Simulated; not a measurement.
# H4W4, LDA: a self-consistent calculation at fixed positions

Program: an electronic-structure code (development build), plane waves with its own PAW datasets. The cell is a known structure type with other elements put in, at an estimated volume. It was generated, and needn't be a real material.

## Input

Lengths are in Å, energies in eV and positions fractional. Keys for the starting density, mixing and convergence are left out.

```yaml
crystal:
  lattice:
    - [4.06730888, 0.0, 0.0]
    - [0.0, 4.06730888, 0.0]
    - [0.0, 0.0, 4.06730888]
  atoms:
    - { symbol: H, position: [0.5, 0.0, 0.0] }
    - { symbol: H, position: [0.0, 0.0, 0.5] }
    - { symbol: H, position: [0.0, 0.5, 0.0] }
    - { symbol: H, position: [0.5, 0.5, 0.5] }
    - { symbol: W, position: [0.0, 0.0, 0.0] }
    - { symbol: W, position: [0.0, 0.5, 0.5] }
    - { symbol: W, position: [0.5, 0.5, 0.0] }
    - { symbol: W, position: [0.5, 0.0, 0.5] }
kpoints:
  mp_grid: { grid: [5, 5, 5], shift: [0.5, 0.5, 0.5] }
magnetization:
  spin_polarized: false
scf:
  occupations: { method: fermi_dirac }
  lower_state_search: "off"
hamiltonian:
  pseudopotentials: { kind: paw }
  xc: lda
basis:
  ecutwfc: 420
```

## Result

- Free energy: -40580.8842 eV per cell, -5072.6105 eV per atom (its zero depends on the PAW datasets)
- Energy extrapolated to zero smearing: -40580.8350 eV per cell
- Valence electrons: 60
- k-points at the start of the run: 10
- Spin: not polarised

Electrons near each atom are the smooth valence density's integral over a sphere (radii in Å: H 0.66, W 1.40). The spheres may overlap, only waves up to 11 Å⁻¹ are summed, and the values aren't ionic charges.

| Atom | Electrons |
|---|---|
| H 1 | 0.73 |
| H 2 | 0.73 |
| H 3 | 0.73 |
| H 4 | 0.73 |
| W 5 | 12.91 |
| W 6 | 12.91 |
| W 7 | 12.91 |
| W 8 | 12.91 |

Long-wave Fourier components of the smooth valence density, as the integral over the cell of the density times exp(-iG·r), in electrons:

| h k l | d, Å | Re | Im |
|---|---|---|---|
| 1 1 1 | 2.348 | 19.1 | 0.00 |
| 1 1 -1 | 2.348 | 19.1 | 0.00 |
| 1 -1 1 | 2.348 | 19.1 | 0.00 |
| 1 -1 -1 | 2.348 | 19.1 | 0.00 |
| 0 0 2 | 2.034 | 17.6 | 0.00 |
| 0 2 0 | 2.034 | 17.6 | 0.00 |
| 2 0 0 | 2.034 | 17.6 | 0.00 |
| 0 2 2 | 1.438 | 7.15 | 0.00 |
| 0 2 -2 | 1.438 | 7.15 | 0.00 |
| 2 0 2 | 1.438 | 7.15 | 0.00 |
| 2 0 -2 | 1.438 | 7.15 | 0.00 |
| 2 2 0 | 1.438 | 7.15 | 0.00 |
| 2 -2 0 | 1.438 | 7.15 | 0.00 |

This state isn't known to be the ground state.
